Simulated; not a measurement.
# Li2Yb2F8, a composed functional: a self-consistent calculation at fixed positions

Program: an electronic-structure code (development build), plane waves with its own PAW datasets. The cell is strained, with displaced atoms. It was generated, and needn't be a real material.

## Input

Lengths are in Å, energies in eV and positions fractional. Keys for the starting density, mixing and convergence are left out.

```yaml
crystal:
  lattice:
    - [0.075914, 5.259081, 0.048797]
    - [5.206204, 0.075914, 0.074342]
    - [2.564393, 2.617175, -5.208725]
  atoms:
    - { symbol: Li, position: [0.378661, 0.131716, 0.747859] }
    - { symbol: Li, position: [0.624808, 0.861595, 0.240555] }
    - { symbol: Yb, position: [0.892638, 0.64314, 0.737829] }
    - { symbol: Yb, position: [0.130799, 0.373238, 0.252082] }
    - { symbol: F, position: [0.876733, 0.665671, 0.088096] }
    - { symbol: F, position: [0.172975, 0.049014, 0.590663] }
    - { symbol: F, position: [0.544426, 0.249348, 0.088749] }
    - { symbol: F, position: [0.740873, 0.369094, 0.588768] }
    - { symbol: F, position: [0.123665, 0.323358, 0.922076] }
    - { symbol: F, position: [0.828294, 0.957731, 0.416968] }
    - { symbol: F, position: [0.465817, 0.768416, 0.900861] }
    - { symbol: F, position: [0.25564, 0.617667, 0.421545] }
kpoints:
  mp_grid: { grid: [4, 4, 4], shift: [0.0, 0.0, 0.5] }
magnetization:
  spin_polarized: false
scf:
  occupations: { method: cold, width: 0.0702 }
  lower_state_search: standard
hamiltonian:
  pseudopotentials: { kind: paw }
  xc: { exchange: r2scan, correlation: pbesol }
basis:
  ecutwfc: 500
```

## Result

- Free energy: -34557.3609 eV per cell, -2879.7801 eV per atom (its zero depends on the PAW datasets)
- Energy extrapolated to zero smearing: -34557.3702 eV per cell
- Valence electrons: 110
- k-points at the start of the run: 32
- Spin: not polarised

Electrons near each atom are the smooth valence density's integral over a sphere (radii in Å: Li 1.40, Yb 1.40, F 0.96). The spheres may overlap, only waves up to 11 Å⁻¹ are summed, and the values aren't ionic charges.

| Atom | Electrons |
|---|---|
| Li 1 | 3.66 |
| Li 2 | 3.42 |
| Yb 3 | 21.93 |
| Yb 4 | 21.93 |
| F 5 | 6.80 |
| F 6 | 6.79 |
| F 7 | 6.78 |
| F 8 | 6.78 |
| F 9 | 6.79 |
| F 10 | 6.78 |
| F 11 | 6.78 |
| F 12 | 6.80 |

Long-wave Fourier components of the smooth valence density, as its integral over the cell times exp(-iG·r), in electrons:

| h k l | d, Å | Re | Im |
|---|---|---|---|
| 0 0 1 | 5.268 | -1.98 | 0.60 |
| 1 0 0 | 4.738 | 27.8 | -1.70 |
| 0 1 0 | 4.719 | -25.3 | 0.47 |
| 1 0 1 | 4.670 | -26.3 | 0.90 |
| 0 1 1 | 4.613 | -27.2 | 1.42 |
| 1 1 1 | 3.752 | -1.65 | -0.59 |
| 1 -1 0 | 3.646 | 1.17 | 0.14 |
| 1 1 0 | 3.106 | -34.6 | 3.92 |
| 1 1 2 | 3.009 | 33.5 | -1.23 |
| 1 -1 1 | 3.008 | 32.9 | -0.63 |
| 1 -1 -1 | 2.988 | -33.4 | 1.52 |
| 0 1 -1 | 2.950 | 11.8 | -3.08 |
| 1 0 -1 | 2.945 | 7.15 | -1.24 |
| 1 0 2 | 2.896 | -6.59 | -0.52 |

This state isn't known to be the ground state.
